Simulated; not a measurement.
# Br6Ir2, a composed functional: a self-consistent calculation at fixed positions

Program: an electronic-structure code (development build), plane waves with its own PAW datasets. The cell matches entry 1527188 of the Crystallography Open Database, at 0.970 times its volume per atom.

## Input

Lengths are in Å, energies in eV and positions fractional. Keys for the starting density, mixing and convergence are left out.

```yaml
crystal:
  lattice:
    - [6.237222, 0.0, 0.0]
    - [3.118611, -5.435293, 0.0]
    - [2.012435, 0.0, -5.945468]
  atoms:
    - { symbol: Br, position: [0.419, 0.656, 0.228] }
    - { symbol: Br, position: [0.925, 0.656, 0.772] }
    - { symbol: Br, position: [0.581, 0.344, 0.772] }
    - { symbol: Br, position: [0.075, 0.344, 0.228] }
    - { symbol: Ir, position: [0.167, 0.666, 0.0] }
    - { symbol: Ir, position: [0.833, 0.334, 0.0] }
    - { symbol: Br, position: [0.233, 0.0, 0.774] }
    - { symbol: Br, position: [0.767, 0.0, 0.226] }
kpoints:
  mp_grid: { grid: [4, 4, 3], shift: [0.0, 0.0, 0.0] }
magnetization:
  spin_polarized: false
scf:
  occupations: { method: fermi_dirac }
  lower_state_search: "off"
hamiltonian:
  pseudopotentials: { kind: paw }
  xc: { exchange: r2scan, correlation: pbe }
basis:
  ecutwfc: 500
```

## Result

- Free energy: -40651.6466 eV per cell, -5081.4558 eV per atom (its zero depends on the PAW datasets)
- Energy extrapolated to zero smearing: -40651.6466 eV per cell
- Valence electrons: 76
- k-points at the start of the run: 17
- Spin: not polarised

Electrons near each atom are the smooth valence density's integral over a sphere (radii in Å: Br 1.40, Ir 1.40). The spheres may overlap, only waves up to 11 Å⁻¹ are summed, and the values aren't ionic charges.

| Atom | Electrons |
|---|---|
| Br 1 | 6.27 |
| Br 2 | 6.27 |
| Br 3 | 6.27 |
| Br 4 | 6.27 |
| Ir 5 | 16.13 |
| Ir 6 | 16.13 |
| Br 7 | 6.24 |
| Br 8 | 6.24 |

Long-wave Fourier components of the smooth valence density, as its integral over the cell times exp(-iG·r), in electrons:

| h k l | d, Å | Re | Im |
|---|---|---|---|
| 0 0 1 | 5.946 | 33.9 | 0.00 |
| 0 1 0 | 5.435 | -15.4 | 0.00 |
| 1 0 0 | 5.191 | 15.1 | 0.00 |
| 1 1 0 | 5.191 | 15.1 | 0.00 |
| 1 0 1 | 4.606 | 13.8 | 0.00 |
| 1 1 1 | 4.606 | 13.8 | 0.00 |
| 0 1 1 | 4.012 | -12.3 | 0.00 |
| 0 1 -1 | 4.012 | -12.3 | 0.00 |
| 1 0 -1 | 3.457 | 10.8 | 0.00 |
| 1 1 -1 | 3.457 | 10.8 | 0.00 |
| 1 2 0 | 3.089 | -20.1 | 0.00 |
| 1 -1 0 | 3.089 | -20.1 | 0.00 |
| 2 1 1 | 3.066 | 18.7 | 0.00 |
| 0 0 2 | 2.973 | 3.80 | 0.00 |

This state isn't known to be the ground state.
